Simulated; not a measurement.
# F6CdPt, BLYP: a self-consistent calculation at fixed positions

Program: an electronic-structure code (development build), plane waves with its own PAW datasets. The cell is strained, with displaced atoms. It was generated, and needn't be a real material.

## Input

Lengths are in Å, energies in eV and positions fractional. Keys for the starting density, mixing and convergence are left out.

```yaml
crystal:
  lattice:
    - [5.081824, 0.011868, -0.015037]
    - [-2.530634, 4.500258, 0.019732]
    - [-2.551807, 1.509562, 4.97237]
  atoms:
    - { symbol: F, position: [0.223706, 0.12539, 0.747578] }
    - { symbol: F, position: [0.934697, 0.348283, 0.830206] }
    - { symbol: F, position: [0.666908, 0.754414, 0.812856] }
    - { symbol: F, position: [0.777188, 0.945125, 0.23662] }
    - { symbol: F, position: [0.10034, 0.679993, 0.216246] }
    - { symbol: F, position: [0.391279, 0.243727, 0.257817] }
    - { symbol: Cd, position: [0.515116, 0.548294, 0.519409] }
    - { symbol: Pt, position: [0.022171, 0.036196, 0.959788] }
kpoints:
  mp_grid: { grid: [4, 4, 4], shift: [0.5, 0.0, 0.0] }
magnetization:
  spin_polarized: false
scf:
  occupations: { method: cold, width: 0.0567 }
  lower_state_search: "off"
hamiltonian:
  pseudopotentials: { kind: paw }
  xc: blyp
basis:
  ecutwfc: 420
```

## Result

- Free energy: -25676.0901 eV per cell, -3209.5113 eV per atom (its zero depends on the PAW datasets)
- Energy extrapolated to zero smearing: -25676.0901 eV per cell
- Valence electrons: 80
- k-points at the start of the run: 32
- Spin: not polarised

Electrons near each atom are the smooth valence density's integral over a sphere (radii in Å: F 0.96, Cd 1.40, Pt 1.40). The spheres may overlap, only waves up to 11 Å⁻¹ are summed, and the values aren't ionic charges.

| Atom | Electrons |
|---|---|
| F 1 | 6.92 |
| F 2 | 7.03 |
| F 3 | 6.83 |
| F 4 | 6.65 |
| F 5 | 6.79 |
| F 6 | 6.65 |
| Cd 7 | 18.62 |
| Pt 8 | 18.97 |

Long-wave Fourier components of the smooth valence density, as the integral over the cell of the density times exp(-iG·r), in electrons:

| h k l | d, Å | Re | Im |
|---|---|---|---|
| 0 0 1 | 4.961 | 4.28 | 4.19 |
| 0 1 0 | 4.306 | 2.27 | 0.02 |
| 1 0 0 | 4.248 | 2.24 | -0.04 |
| 1 -1 -1 | 4.244 | 1.09 | -8.22 |
| 0 1 1 | 3.864 | 29.1 | -6.42 |
| 1 0 -1 | 3.814 | 31.9 | -3.13 |
| 1 -1 0 | 3.786 | 33.4 | 4.52 |
| 0 1 -1 | 2.861 | 16.3 | -3.82 |
| 1 -1 -2 | 2.857 | 18.6 | 2.16 |
| 1 0 1 | 2.847 | 23.1 | 2.89 |
| 1 1 0 | 2.591 | 8.23 | -5.80 |
| 1 -2 -1 | 2.581 | 1.84 | 4.68 |
| 2 -1 -1 | 2.541 | 8.48 | -1.20 |
| 0 1 2 | 2.490 | -4.02 | 7.70 |

This state isn't known to be the ground state.
